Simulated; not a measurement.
# Ni, ωPBEh: a self-consistent calculation at fixed positions

Program: an electronic-structure code (development build), plane waves with its own PAW datasets. The cell is a known structure type with other elements put in, at an estimated volume. It was generated, and needn't be a real material.

## Input

Lengths are in Å, energies in eV and positions fractional. Keys for the starting density, mixing and convergence are left out.

```yaml
crystal:
  lattice:
    - [-1.361105, 1.361105, 1.361105]
    - [1.361105, -1.361105, 1.361105]
    - [1.361105, 1.361105, -1.361105]
  atoms:
    - { symbol: Ni, position: [0.0, 0.0, 0.0], spin: 2.0 }
kpoints:
  mp_grid: { grid: [9, 9, 9], shift: [0, 0, 0] }
magnetization:
  spin_polarized: true
scf:
  occupations: { method: fermi_dirac }
hamiltonian:
  pseudopotentials: { kind: paw }
  xc: wpbeh
basis:
  ecutwfc: 420
```

## Result

- Free energy: -5838.1459 eV per cell, -5838.1459 eV per atom (its zero depends on the PAW datasets)
- Energy extrapolated to zero smearing: -5838.1397 eV per cell
- Valence electrons: 18
- k-points at the start of the run: 35
- Spin: collinear
- Total spin moment of the cell: about 0.9 μB

Electrons near each atom are the smooth valence density's integral over a sphere (radii in Å: Ni 1.38). The spheres may overlap, only waves up to 11 Å⁻¹ are summed, and the values aren't ionic charges. The spin moments are the program's own, from other spheres that don't overlap.

| Atom | Electrons | Spin moment, μB |
|---|---|---|
| Ni 1 | 18.15 | 0.97 |

Long-wave Fourier components of the smooth valence density, as its integral over the cell times exp(-iG·r), in electrons:

| h k l | d, Å | Re | Im |
|---|---|---|---|
| 0 0 1 | 1.925 | 10.2 | 0.00 |
| 0 1 0 | 1.925 | 10.2 | 0.00 |
| 0 1 -1 | 1.925 | 10.1 | 0.00 |
| 1 0 0 | 1.925 | 10.1 | 0.00 |
| 1 0 -1 | 1.925 | 10.2 | 0.00 |
| 1 -1 0 | 1.925 | 10.2 | 0.00 |
| 1 1 -1 | 1.361 | 6.80 | 0.00 |
| 1 -1 1 | 1.361 | 6.80 | 0.00 |
| 1 -1 -1 | 1.361 | 6.96 | 0.00 |
| 0 1 1 | 1.111 | 4.96 | 0.00 |
| 0 1 -2 | 1.111 | 4.85 | 0.00 |
| 0 2 -1 | 1.111 | 4.85 | 0.00 |
| 1 0 1 | 1.111 | 4.85 | 0.00 |
| 1 0 -2 | 1.111 | 4.96 | 0.00 |

This state isn't known to be the ground state.
